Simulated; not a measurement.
# O6Cr2Ni2, PBE +U: a self-consistent calculation at fixed positions

Program: an electronic-structure code (development build), plane waves with its own PAW datasets. The cell is a known structure type with other elements put in, at an estimated volume. It was generated, and needn't be a real material.

## Input

Lengths are in Å, energies in eV and positions fractional. Keys for the starting density, mixing and convergence are left out.

```yaml
crystal:
  lattice:
    - [2.2649412, -4.33980328, 0.0]
    - [0.0, 2.76093339, -4.04241476]
    - [3.02523792, 4.33980328, 0.0]
  atoms:
    - { symbol: O, position: [0.53, 0.785, 0.67] }
    - { symbol: O, position: [0.215, 0.075, 0.67] }
    - { symbol: O, position: [0.925, 0.47, 0.67] }
    - { symbol: O, position: [0.47, 0.215, 0.33] }
    - { symbol: O, position: [0.785, 0.925, 0.33] }
    - { symbol: O, position: [0.075, 0.53, 0.33] }
    - { symbol: Cr, position: [0.142, 0.858, 0.426] }
    - { symbol: Cr, position: [0.858, 0.142, 0.574] }
    - { symbol: Ni, position: [0.352, 0.648, 0.056] }
    - { symbol: Ni, position: [0.648, 0.352, 0.944] }
kpoints:
  mp_grid: { grid: [5, 5, 4], shift: [0.5, 0.5, 0.0] }
magnetization:
  spin_polarized: true
scf:
  occupations: { method: fermi_dirac, width: 0.0921 }
hamiltonian:
  pseudopotentials: { kind: paw }
  xc: pbe
  hubbard:
    projectors: all-electron-ortho-atomic
    sites:
      - { species: Cr, l: d, u_eff: 2.18 }
      - { species: Ni, l: d, u_eff: 1.84 }
basis:
  ecutwfc: 420
```

## Result

- Free energy: -21828.1513 eV per cell, -2182.8151 eV per atom (its zero depends on the PAW datasets)
- Energy extrapolated to zero smearing: -21828.0988 eV per cell
- Valence electrons: 100
- k-points at the start of the run: 51
- Spin: collinear
- Total spin moment of the cell: about 0.0 μB

Electrons near each atom are the smooth valence density's integral over a sphere (radii in Å: O 0.95, Cr 1.40, Ni 1.38). The spheres may overlap, only waves up to 11 Å⁻¹ are summed, and the values aren't ionic charges. The spin moments are the program's own, from other spheres that don't overlap.

| Atom | Electrons | Spin moment, μB |
|---|---|---|
| O 1 | 5.83 | -0.14 |
| O 2 | 5.83 | -0.14 |
| O 3 | 5.83 | -0.14 |
| O 4 | 5.83 | -0.14 |
| O 5 | 5.83 | -0.14 |
| O 6 | 5.83 | -0.14 |
| Cr 7 | 16.37 | 1.42 |
| Cr 8 | 16.37 | 1.42 |
| Ni 9 | 17.29 | -1.41 |
| Ni 10 | 17.29 | -1.41 |

Long-wave Fourier components of the smooth valence density, as the integral over the cell of the density times exp(-iG·r), in electrons:

| h k l | d, Å | Re | Im |
|---|---|---|---|
| 0 0 1 | 4.472 | -6.29 | 0.00 |
| 1 0 0 | 4.042 | -3.24 | 0.00 |
| 1 -1 -1 | 4.042 | -3.24 | 0.00 |
| 0 1 0 | 4.042 | -3.24 | 0.00 |
| 1 0 -1 | 3.584 | -16.1 | 0.00 |
| 0 1 1 | 3.584 | -16.1 | 0.00 |
| 1 -1 0 | 3.584 | -16.1 | 0.00 |
| 1 -1 -2 | 2.630 | -34.7 | 0.00 |
| 0 1 -1 | 2.630 | -34.7 | 0.00 |
| 1 0 1 | 2.630 | -34.7 | 0.00 |
| 1 1 0 | 2.448 | 29.2 | 0.00 |
| 2 -1 -1 | 2.448 | 29.2 | 0.00 |
| 1 -2 -1 | 2.448 | 29.2 | 0.00 |
| 0 1 2 | 2.267 | -0.80 | 0.00 |

This state isn't known to be the ground state.
